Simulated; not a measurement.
# KO2Pr, r2SCAN: a self-consistent calculation at fixed positions

Program: an electronic-structure code (development build), plane waves with its own PAW datasets. The cell is strained, with displaced atoms. It was generated, and needn't be a real material.

## Input

Lengths are in Å, energies in eV and positions fractional. Keys for the starting density, mixing and convergence are left out.

```yaml
crystal:
  lattice:
    - [1.871514, 3.241475, -0.054102]
    - [-1.928892, 3.274602, -0.020527]
    - [-0.038215, -2.24561, 6.349715]
  atoms:
    - { symbol: K, position: [0.993277, 0.958491, 0.99022] }
    - { symbol: O, position: [0.221575, 0.22981, 0.707153] }
    - { symbol: O, position: [0.764765, 0.75171, 0.312539] }
    - { symbol: Pr, position: [0.491682, 0.495409, 0.487787] }
kpoints:
  mp_grid: { grid: [6, 6, 3], shift: [0.0, 0.5, 0.0] }
magnetization:
  spin_polarized: false
scf:
  occupations: { method: fermi_dirac, width: 0.0482 }
  lower_state_search: standard
hamiltonian:
  pseudopotentials: { kind: paw }
  xc: r2scan
basis:
  ecutwfc: 500
```

## Result

- Free energy: -9632.6927 eV per cell, -2408.1732 eV per atom (its zero depends on the PAW datasets)
- Energy extrapolated to zero smearing: -9632.6616 eV per cell
- Valence electrons: 34
- k-points at the start of the run: 54
- Spin: not polarised

Electrons near each atom are the smooth valence density's integral over a sphere (radii in Å: K 1.40, O 0.95, Pr 1.40). The spheres may overlap, only waves up to 11 Å⁻¹ are summed, and the values aren't ionic charges.

| Atom | Electrons |
|---|---|
| K 1 | 7.86 |
| O 2 | 5.58 |
| O 3 | 5.63 |
| Pr 4 | 10.35 |

Long-wave Fourier components of the smooth valence density, as its integral over the cell times exp(-iG·r), in electrons:

| h k l | d, Å | Re | Im |
|---|---|---|---|
| 0 0 1 | 6.323 | -6.51 | -0.05 |
| 0 1 0 | 3.261 | -0.31 | 1.25 |
| 1 1 -1 | 3.223 | 0.30 | 1.47 |
| 1 0 0 | 3.195 | 0.58 | -0.04 |
| 0 0 2 | 3.161 | 3.78 | 2.52 |
| 0 1 -1 | 3.119 | 1.98 | -0.34 |
| 1 0 -1 | 3.106 | 1.91 | -1.21 |
| 1 1 0 | 3.059 | 1.59 | 1.08 |
| 0 1 1 | 2.718 | 17.1 | 1.95 |
| 1 1 -2 | 2.715 | 16.8 | 2.18 |
| 1 0 1 | 2.651 | 16.6 | 0.93 |
| 1 0 -2 | 2.505 | 3.84 | 0.76 |
| 0 1 -2 | 2.488 | 4.24 | 1.89 |
| 1 1 1 | 2.443 | 3.70 | 0.95 |

This state isn't known to be the ground state.
